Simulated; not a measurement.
# Se4Sr2Sn, a composed functional: a self-consistent calculation at fixed positions

Program: an electronic-structure code (development build), plane waves with its own PAW datasets. The cell is disordered. It was generated, and needn't be a real material.

## Input

Lengths are in Å, energies in eV and positions fractional. Keys for the starting density, mixing and convergence are left out.

```yaml
crystal:
  lattice:
    - [4.792988, 0.732432, 1.123299]
    - [-1.026856, 5.41692, 0.398542]
    - [-1.033256, -0.698776, 5.838053]
  atoms:
    - { symbol: Se, position: [0.513828, 0.813028, 0.460792] }
    - { symbol: Se, position: [0.647063, 0.201683, 0.136887] }
    - { symbol: Sr, position: [0.741196, 0.67593, 0.898231] }
    - { symbol: Sr, position: [0.012031, 0.535683, 0.382169] }
    - { symbol: Se, position: [0.848289, 0.177756, 0.737166] }
    - { symbol: Se, position: [0.445873, 0.252294, 0.532866] }
    - { symbol: Sn, position: [0.261485, 0.002971, 0.90544] }
kpoints:
  mp_grid: { grid: [4, 3, 3], shift: [0.5, 0.5, 0.5] }
magnetization:
  spin_polarized: false
scf:
  occupations: { method: fermi_dirac }
  lower_state_search: "off"
hamiltonian:
  pseudopotentials: { kind: paw }
  xc:
    exchange: { pbe: { weight: 1.0, kappa: 0.523, mu: 0.2539 } }
    correlation: lyp
basis:
  ecutwfc: 420
```

## Result

- Free energy: -35063.6595 eV per cell, -5009.0942 eV per atom (its zero depends on the PAW datasets)
- Energy extrapolated to zero smearing: -35063.6007 eV per cell
- Valence electrons: 98
- k-points at the start of the run: 18
- Spin: not polarised

Electrons near each atom are the smooth valence density's integral over a sphere (radii in Å: Se 1.40, Sr 1.40, Sn 1.40). The spheres may overlap, only waves up to 11 Å⁻¹ are summed, and the values aren't ionic charges.

| Atom | Electrons |
|---|---|
| Se 1 | 15.18 |
| Se 2 | 15.23 |
| Sr 3 | 8.21 |
| Sr 4 | 8.17 |
| Se 5 | 15.40 |
| Se 6 | 15.30 |
| Sn 7 | 12.47 |

Long-wave Fourier components of the smooth valence density, as its integral over the cell times exp(-iG·r), in electrons:

| h k l | d, Å | Re | Im |
|---|---|---|---|
| 0 0 1 | 5.965 | -9.36 | 8.92 |
| 0 1 0 | 5.527 | 16.5 | -18.9 |
| 1 0 0 | 4.973 | -21.0 | 14.2 |
| 0 1 -1 | 4.077 | 2.68 | -12.3 |
| 0 1 1 | 4.031 | 13.5 | 6.83 |
| 1 0 1 | 3.890 | 13.0 | 14.8 |
| 1 0 -1 | 3.753 | 12.6 | -3.26 |
| 1 -1 0 | 3.730 | -17.8 | -5.68 |
| 1 1 0 | 3.664 | -1.51 | -2.19 |
| 1 -1 1 | 3.214 | -2.88 | -1.61 |
| 1 1 1 | 3.150 | 22.8 | 2.13 |
| 1 -1 -1 | 3.114 | 2.25 | -21.4 |
| 1 1 -1 | 3.095 | 0.11 | -11.2 |
| 0 0 2 | 2.983 | 12.0 | 4.89 |

This state isn't known to be the ground state.
